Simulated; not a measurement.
# Ti2O4, PBE with spin-orbit coupling: a self-consistent calculation at fixed positions

Program: an electronic-structure code (development build), plane waves with its own PAW datasets. The cell is strained, with displaced atoms. It was generated, and needn't be a real material.

## Input

Lengths are in Å, energies in eV and positions fractional. Keys for the starting density, mixing and convergence are left out.

```yaml
crystal:
  lattice:
    - [-1.86391495, 1.90725011, 4.68918234]
    - [1.88965528, -1.84838611, 4.67601646]
    - [1.89472928, 1.87920044, -4.66578529]
  atoms:
    - { symbol: Ti, position: [0.99833979, 0.00164114, 0.99866909], spin: 1, spin_axis: [0.35251, 0.34962, -0.86805] }
    - { symbol: Ti, position: [0.74633864, 0.24729086, 0.49755949], spin: -1, spin_axis: [0.35251, 0.34962, -0.86805] }
    - { symbol: O, position: [0.17722398, 0.17153369, 0.99149221] }
    - { symbol: O, position: [0.92433888, 0.42616302, 0.49588293] }
    - { symbol: O, position: [0.56980301, 0.07240808, 0.4971429] }
    - { symbol: O, position: [0.82959617, 0.82222694, 0.00508744] }
kpoints:
  mp_grid: { grid: [5, 5, 7], shift: [0.5, 0.5, 0.5] }
magnetization:
  noncollinear: true
  spin_orbit: true
scf:
  occupations: { method: fermi_dirac }
hamiltonian:
  pseudopotentials: { kind: paw_fr }
  xc: pbe
total_charge: -1
basis:
  ecutwfc: 420
```

## Result

- Free energy: -7261.1161 eV per cell, -1210.1860 eV per atom (its zero depends on the PAW datasets)
- Energy extrapolated to zero smearing: -7261.0721 eV per cell
- Valence electrons: 49
- k-points at the start of the run: 175
- Spin: spinor wavefunctions
- Total spin moment of the cell: about (-0.7, 0.7, 0.0) μB

Electrons near each atom are the smooth valence density's integral over a sphere (radii in Å: Ti 1.40, O 0.95). The spheres may overlap, only waves up to 11 Å⁻¹ are summed, and the values aren't ionic charges. The spin moments are the program's own, under a smooth weight round each atom that overlaps its neighbours', so an atom can show some of a neighbour's spin and they needn't add up to the total.

| Atom | Electrons | Spin moment (x, y, z), μB |
|---|---|---|
| Ti 1 | 13.53 | -0.28, 0.28, -0.01 |
| Ti 2 | 13.56 | -0.27, 0.27, -0.01 |
| O 3 | 6.00 | -0.06, 0.06, 0.00 |
| O 4 | 5.98 | -0.06, 0.06, 0.00 |
| O 5 | 6.02 | -0.06, 0.06, 0.00 |
| O 6 | 5.99 | -0.06, 0.06, 0.00 |

Long-wave Fourier components of the smooth valence density, as its integral over the cell times exp(-iG·r), in electrons:

| h k l | d, Å | Re | Im |
|---|---|---|---|
| 1 1 -1 | 4.682 | -0.02 | -0.21 |
| 1 0 0 | 3.525 | 12.5 | 12.5 |
| 0 1 0 | 3.515 | 12.8 | -12.5 |
| 1 0 -1 | 3.502 | 12.3 | -12.6 |
| 0 1 -1 | 3.495 | 12.3 | 12.3 |
| 0 0 1 | 2.698 | -0.01 | -0.14 |
| 1 -1 0 | 2.655 | -0.01 | -0.36 |
| 2 1 -1 | 2.423 | -1.41 | 1.81 |
| 1 2 -1 | 2.414 | -1.77 | -1.71 |
| 2 1 -2 | 2.402 | -1.70 | -1.23 |
| 1 2 -2 | 2.394 | -1.19 | 1.38 |
| 1 1 0 | 2.351 | 2.89 | 0.14 |
| 2 2 -2 | 2.341 | 7.98 | 0.23 |
| 1 1 -2 | 2.325 | 2.31 | 0.17 |

This state isn't known to be the ground state.
